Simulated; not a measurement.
# Ta8Al2C6, PBEsol: a self-consistent calculation at fixed positions

Program: an electronic-structure code (development build), plane waves with its own PAW datasets. The cell is strained, with displaced atoms. It was generated, and needn't be a real material.

## Input

Lengths are in Å, energies in eV and positions fractional. Keys for the starting density, mixing and convergence are left out.

```yaml
crystal:
  lattice:
    - [1.539318, 2.626743, 0.028245]
    - [-1.590943, 2.656549, 0.100952]
    - [-0.563257, 0.577864, 24.364514]
  atoms:
    - { symbol: Ta, position: [0.373721, 0.319585, 0.054327] }
    - { symbol: Ta, position: [0.66912, 0.683576, 0.552932] }
    - { symbol: Ta, position: [0.274787, 0.384403, 0.443902] }
    - { symbol: Ta, position: [0.710623, 0.688205, 0.937436] }
    - { symbol: Ta, position: [0.99344, 0.986558, 0.153033] }
    - { symbol: Ta, position: [0.957845, 0.982369, 0.658746] }
    - { symbol: Ta, position: [0.997432, 0.006266, 0.34223] }
    - { symbol: Ta, position: [0.033061, 0.976421, 0.843383] }
    - { symbol: Al, position: [0.384056, 0.262459, 0.246383] }
    - { symbol: Al, position: [0.658595, 0.71259, 0.750225] }
    - { symbol: C, position: [0.648855, 0.67228, 0.107766] }
    - { symbol: C, position: [0.347784, 0.362132, 0.607961] }
    - { symbol: C, position: [0.646875, 0.675592, 0.391171] }
    - { symbol: C, position: [0.32495, 0.328901, 0.893797] }
    - { symbol: C, position: [0.032702, 0.977513, 0.998885] }
    - { symbol: C, position: [0.986609, 0.975031, 0.501339] }
kpoints:
  mp_grid: { grid: [7, 7, 1], shift: [0.5, 0.5, 0.5] }
magnetization:
  spin_polarized: false
scf:
  occupations: { method: fermi_dirac }
  lower_state_search: "off"
hamiltonian:
  pseudopotentials: { kind: paw }
  xc: pbesol
basis:
  ecutwfc: 420
```

## Result

- Free energy: -80989.0055 eV per cell, -5061.8128 eV per atom (its zero depends on the PAW datasets)
- Energy extrapolated to zero smearing: -80988.9141 eV per cell
- Valence electrons: 134
- k-points at the start of the run: 25
- Spin: not polarised

Electrons near each atom are the smooth valence density's integral over a sphere (radii in Å: Ta 1.40, Al 1.40, C 1.06). The spheres may overlap, only waves up to 11 Å⁻¹ are summed, and the values aren't ionic charges.

| Atom | Electrons |
|---|---|
| Ta 1 | 11.71 |
| Ta 2 | 11.80 |
| Ta 3 | 11.72 |
| Ta 4 | 11.94 |
| Ta 5 | 11.72 |
| Ta 6 | 11.57 |
| Ta 7 | 11.59 |
| Ta 8 | 11.64 |
| Al 9 | 2.13 |
| Al 10 | 2.21 |
| C 11 | 4.26 |
| C 12 | 4.13 |
| C 13 | 4.22 |
| C 14 | 4.39 |
| C 15 | 3.95 |
| C 16 | 4.12 |

Long-wave Fourier components of the smooth valence density, as the integral over the cell of the density times exp(-iG·r), in electrons:

| h k l | d, Å | Re | Im |
|---|---|---|---|
| 0 0 1 | 24.324 | 0.35 | 0.60 |
| 0 0 2 | 12.162 | 24.0 | 1.06 |
| 0 0 3 | 8.108 | -1.23 | -0.29 |
| 0 0 4 | 6.081 | -25.5 | 0.08 |
| 0 0 5 | 4.865 | -4.29 | 0.23 |
| 0 0 6 | 4.054 | 10.4 | -1.48 |
| 0 0 7 | 3.475 | -0.62 | 0.04 |
| 0 0 8 | 3.041 | -13.2 | -3.57 |
| 0 1 1 | 2.714 | -1.59 | -0.69 |
| 0 1 0 | 2.712 | 11.5 | 4.35 |
| 0 0 9 | 2.703 | 1.66 | -2.78 |
| 0 1 2 | 2.683 | -14.6 | -0.11 |
| 0 1 -1 | 2.676 | 6.22 | -1.58 |
| 1 0 0 | 2.670 | 12.4 | 1.06 |

This state isn't known to be the ground state.
